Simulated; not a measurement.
# O6B2Gd2, a composed functional: a self-consistent calculation at fixed positions

Program: an electronic-structure code (development build), plane waves with its own PAW datasets. The cell is disordered. It was generated, and needn't be a real material.

## Input

Lengths are in Å, energies in eV and positions fractional. Keys for the starting density, mixing and convergence are left out.

```yaml
crystal:
  lattice:
    - [5.30001, -0.203673, 0.586571]
    - [0.343022, 5.41777, -1.410568]
    - [0.627127, -0.232166, 4.541249]
  atoms:
    - { symbol: O, position: [0.584706, 0.188312, 0.925395] }
    - { symbol: O, position: [0.258956, 0.195625, 0.57062] }
    - { symbol: O, position: [0.102985, 0.163095, 0.20623] }
    - { symbol: O, position: [0.270147, 0.989823, 0.774255] }
    - { symbol: O, position: [0.279764, 0.33816, 0.969166] }
    - { symbol: O, position: [0.766257, 0.123856, 0.265143] }
    - { symbol: B, position: [0.497325, 0.373696, 0.356482] }
    - { symbol: B, position: [0.944506, 0.195558, 0.893289] }
    - { symbol: Gd, position: [0.429849, 0.792311, 0.135974] }
    - { symbol: Gd, position: [0.006904, 0.59608, 0.663575] }
kpoints:
  mp_grid: { grid: [4, 4, 4], shift: [0.5, 0.0, 0.5] }
magnetization:
  spin_polarized: false
scf:
  occupations: { method: fermi_dirac }
  lower_state_search: standard
hamiltonian:
  pseudopotentials: { kind: paw }
  xc: { exchange: r2scan, correlation: pbe }
basis:
  ecutwfc: 500
```

## Result

- Free energy: -22377.6368 eV per cell, -2237.7637 eV per atom (its zero depends on the PAW datasets)
- Energy extrapolated to zero smearing: -22377.5099 eV per cell
- Valence electrons: 78
- k-points at the start of the run: 32
- Spin: not polarised

Electrons near each atom are the smooth valence density's integral over a sphere (radii in Å: O 0.95, B 1.15, Gd 1.40). The spheres may overlap, only waves up to 11 Å⁻¹ are summed, and the values aren't ionic charges.

| Atom | Electrons |
|---|---|
| O 1 | 5.52 |
| O 2 | 5.60 |
| O 3 | 5.52 |
| O 4 | 5.62 |
| O 5 | 5.54 |
| O 6 | 5.56 |
| B 7 | 2.38 |
| B 8 | 2.44 |
| Gd 9 | 15.79 |
| Gd 10 | 15.84 |

Long-wave Fourier components of the smooth valence density, as the integral over the cell of the density times exp(-iG·r), in electrons:

| h k l | d, Å | Re | Im |
|---|---|---|---|
| 0 1 0 | 5.355 | 4.10 | -4.21 |
| 1 0 0 | 5.158 | -0.74 | -17.3 |
| 0 0 1 | 4.247 | 8.62 | 1.60 |
| 0 1 -1 | 3.948 | 7.45 | 9.15 |
| 1 1 0 | 3.858 | -10.0 | -4.78 |
| 1 0 1 | 3.790 | -10.1 | 11.5 |
| 1 -1 0 | 3.587 | -11.6 | 1.23 |
| 1 -1 1 | 3.458 | 19.9 | 5.92 |
| 1 0 -1 | 2.931 | -17.4 | -13.7 |
| 0 1 1 | 2.930 | 5.84 | -9.40 |
| 1 1 -1 | 2.889 | 16.9 | 8.39 |
| 1 1 1 | 2.824 | -4.74 | -18.5 |
| 0 2 0 | 2.677 | -10.6 | -12.4 |
| 0 2 -1 | 2.648 | -14.7 | -1.34 |

This state isn't known to be the ground state. Spin polarisation was switched off, and a magnetic state may lie much lower.
